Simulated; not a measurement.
# Ba2Si2Zn2, a composed functional: a self-consistent calculation at fixed positions

Program: an electronic-structure code (development build), plane waves with its own PAW datasets. The cell is strained, with displaced atoms. It was generated, and needn't be a real material.

## Input

Lengths are in Å, energies in eV and positions fractional. Keys for the starting density, mixing and convergence are left out.

```yaml
crystal:
  lattice:
    - [2.233995, 3.839103, -0.026231]
    - [-2.227127, 3.835138, -0.003667]
    - [-0.049804, -0.0381, 9.91066]
  atoms:
    - { symbol: Ba, position: [0.943959, 0.032303, 0.001898] }
    - { symbol: Ba, position: [0.020908, 0.991613, 0.49731] }
    - { symbol: Si, position: [0.332434, 0.31994, 0.218161] }
    - { symbol: Si, position: [0.639898, 0.682443, 0.719769] }
    - { symbol: Zn, position: [0.316033, 0.359478, 0.763645] }
    - { symbol: Zn, position: [0.630455, 0.634156, 0.251497] }
kpoints:
  mp_grid: { grid: [5, 5, 2], shift: [0.0, 0.5, 0.0] }
magnetization:
  spin_polarized: false
scf:
  occupations: { method: gaussian, width: 0.2911 }
  lower_state_search: "off"
hamiltonian:
  pseudopotentials: { kind: paw }
  xc: { exchange: { slater: 0.81, rpw86: 0.19 }, correlation: pbesol }
basis:
  ecutwfc: 420
```

## Result

- Free energy: -19266.3920 eV per cell, -3211.0653 eV per atom (its zero depends on the PAW datasets)
- Energy extrapolated to zero smearing: -19266.3459 eV per cell
- Valence electrons: 52
- k-points at the start of the run: 26
- Spin: not polarised

Electrons near each atom are the smooth valence density's integral over a sphere (radii in Å: Ba 1.40, Si 1.40, Zn 1.40). The spheres may overlap, only waves up to 11 Å⁻¹ are summed, and the values aren't ionic charges.

| Atom | Electrons |
|---|---|
| Ba 1 | 7.35 |
| Ba 2 | 7.34 |
| Si 3 | 3.13 |
| Si 4 | 3.09 |
| Zn 5 | 11.20 |
| Zn 6 | 11.25 |

Long-wave Fourier components of the smooth valence density, as the integral over the cell of the density times exp(-iG·r), in electrons:

| h k l | d, Å | Re | Im |
|---|---|---|---|
| 0 0 1 | 9.910 | 0.93 | -0.29 |
| 0 0 2 | 4.955 | -12.6 | 0.03 |
| 1 0 0 | 3.860 | -2.87 | -0.87 |
| 0 1 0 | 3.854 | -4.08 | -0.99 |
| 1 1 0 | 3.837 | 2.80 | -0.78 |
| 1 0 -1 | 3.612 | -12.9 | -1.43 |
| 0 1 1 | 3.598 | 10.4 | -2.26 |
| 1 1 -1 | 3.587 | 14.1 | 5.63 |
| 0 1 -1 | 3.586 | -11.5 | -2.66 |
| 1 0 1 | 3.581 | 12.0 | 3.01 |
| 1 1 1 | 3.569 | -15.0 | -0.79 |
| 0 0 3 | 3.303 | -2.04 | -0.07 |
| 1 0 -2 | 3.064 | 16.0 | 2.43 |
| 0 1 2 | 3.049 | 19.7 | -1.01 |

This state isn't known to be the ground state.
